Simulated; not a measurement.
# LaNi, PBE: a self-consistent calculation at fixed positions

Program: an electronic-structure code (development build), plane waves with its own PAW datasets. The cell is a crystal's, with a point defect. It was generated, and needn't be a real material.

## Input

Lengths are in Å, energies in eV and positions fractional. Keys for the starting density, mixing and convergence are left out.

```yaml
crystal:
  lattice:
    - [3.603612, 0.062034, -0.061794]
    - [0.062034, 3.537543, -0.023749]
    - [-0.061794, -0.023749, 3.607861]
  atoms:
    - { symbol: La, position: [0.951651, 0.923732, 0.934248] }
    - { symbol: Ni, position: [0.516603, 0.460834, 0.541791] }
kpoints:
  mp_grid: { grid: [5, 5, 5], shift: [0.0, 0.0, 0.0] }
magnetization:
  spin_polarized: false
scf:
  occupations: { method: fermi_dirac }
  lower_state_search: "off"
hamiltonian:
  pseudopotentials: { kind: paw }
  xc: pbe
basis:
  ecutwfc: 420
```

## Result

- Free energy: -12090.0899 eV per cell, -6045.0450 eV per atom (its zero depends on the PAW datasets)
- Energy extrapolated to zero smearing: -12090.0550 eV per cell
- Valence electrons: 29
- k-points at the start of the run: 63
- Spin: not polarised

Electrons near each atom are the smooth valence density's integral over a sphere (radii in Å: La 1.40, Ni 1.38). The spheres may overlap, only waves up to 11 Å⁻¹ are summed, and the values aren't ionic charges.

| Atom | Electrons |
|---|---|
| La 1 | 8.32 |
| Ni 2 | 17.50 |

Long-wave Fourier components of the smooth valence density, as its integral over the cell times exp(-iG·r), in electrons:

| h k l | d, Å | Re | Im |
|---|---|---|---|
| 0 0 1 | 3.606 | -9.44 | 6.00 |
| 1 0 0 | 3.600 | -9.68 | 3.15 |
| 0 1 0 | 3.536 | -9.69 | -1.19 |
| 1 0 -1 | 2.592 | 15.4 | 1.66 |
| 1 1 0 | 2.567 | 14.5 | 3.80 |
| 0 1 -1 | 2.540 | 13.7 | 6.26 |
| 0 1 1 | 2.509 | 14.1 | 1.93 |
| 1 0 1 | 2.506 | 13.6 | -2.64 |
| 1 -1 0 | 2.480 | 14.2 | -4.69 |
| 1 1 -1 | 2.125 | -8.36 | -3.64 |
| 1 1 1 | 2.059 | -9.96 | 2.85 |
| 1 -1 -1 | 2.058 | -9.26 | 0.02 |
| 1 -1 1 | 2.030 | -7.10 | 6.44 |
| 0 0 2 | 1.803 | 8.80 | -4.20 |

This state isn't known to be the ground state.
